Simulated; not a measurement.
# Si4Hf4, r2SCAN with spin-orbit coupling: a self-consistent calculation at fixed positions

Program: an electronic-structure code (development build), plane waves with its own PAW datasets. The cell matches entry 1538648 of the Crystallography Open Database, at 1.033 times its volume per atom.

## Input

Lengths are in Å, energies in eV and positions fractional. Keys for the starting density, mixing and convergence are left out.

```yaml
crystal:
  lattice:
    - [6.963931, 0.0, 0.0]
    - [0.0, 3.813028, 0.0]
    - [0.0, 0.0, 5.27981]
  atoms:
    - { symbol: Si, position: [0.04, 0.25, 0.63] }
    - { symbol: Si, position: [0.46, 0.75, 0.13] }
    - { symbol: Si, position: [0.54, 0.25, 0.87] }
    - { symbol: Si, position: [0.96, 0.75, 0.37] }
    - { symbol: Hf, position: [0.178, 0.25, 0.124] }
    - { symbol: Hf, position: [0.322, 0.75, 0.624] }
    - { symbol: Hf, position: [0.678, 0.25, 0.376] }
    - { symbol: Hf, position: [0.822, 0.75, 0.876] }
kpoints:
  mp_grid: { grid: [3, 5, 4], shift: [0.5, 0.0, 0.5] }
magnetization:
  noncollinear: true
  spin_orbit: true
scf:
  occupations: { method: fermi_dirac, width: 0.0107 }
hamiltonian:
  pseudopotentials: { kind: paw_fr }
  xc: r2scan
basis:
  ecutwfc: 500
```

## Result

- Free energy: -65392.3178 eV per cell, -8174.0397 eV per atom (its zero depends on the PAW datasets)
- Energy extrapolated to zero smearing: -65392.3174 eV per cell
- Valence electrons: 120
- k-points at the start of the run: 12
- Spin: spinor wavefunctions, with every site's spin moment under 0.01 μB

Electrons near each atom are the smooth valence density's integral over a sphere (radii in Å: Si 1.40, Hf 1.40). The spheres may overlap, only waves up to 11 Å⁻¹ are summed, and the values aren't ionic charges.

| Atom | Electrons |
|---|---|
| Si 1 | 3.78 |
| Si 2 | 3.78 |
| Si 3 | 3.78 |
| Si 4 | 3.78 |
| Hf 5 | 24.02 |
| Hf 6 | 24.02 |
| Hf 7 | 24.02 |
| Hf 8 | 24.02 |

Long-wave Fourier components of the smooth valence density, as its integral over the cell times exp(-iG·r), in electrons:

| h k l | d, Å | Re | Im |
|---|---|---|---|
| 1 0 1 | 4.207 | 20.3 | 0.00 |
| 1 0 -1 | 4.207 | 20.3 | 0.00 |
| 2 0 0 | 3.482 | -41.5 | 0.00 |
| 0 1 1 | 3.091 | -46.4 | 0.00 |
| 0 1 -1 | 3.091 | 46.4 | 0.00 |
| 2 0 1 | 2.907 | -36.1 | 0.00 |
| 2 0 -1 | 2.907 | 36.1 | 0.00 |
| 1 1 1 | 2.825 | -42.0 | 0.00 |
| 1 1 -1 | 2.825 | -42.0 | 0.00 |
| 1 -1 1 | 2.825 | 42.0 | 0.00 |
| 1 -1 -1 | 2.825 | 42.0 | 0.00 |
| 0 0 2 | 2.640 | 0.54 | 0.00 |
| 2 1 0 | 2.571 | -49.9 | 0.00 |
| 2 -1 0 | 2.571 | 49.9 | 0.00 |

This state isn't known to be the ground state.
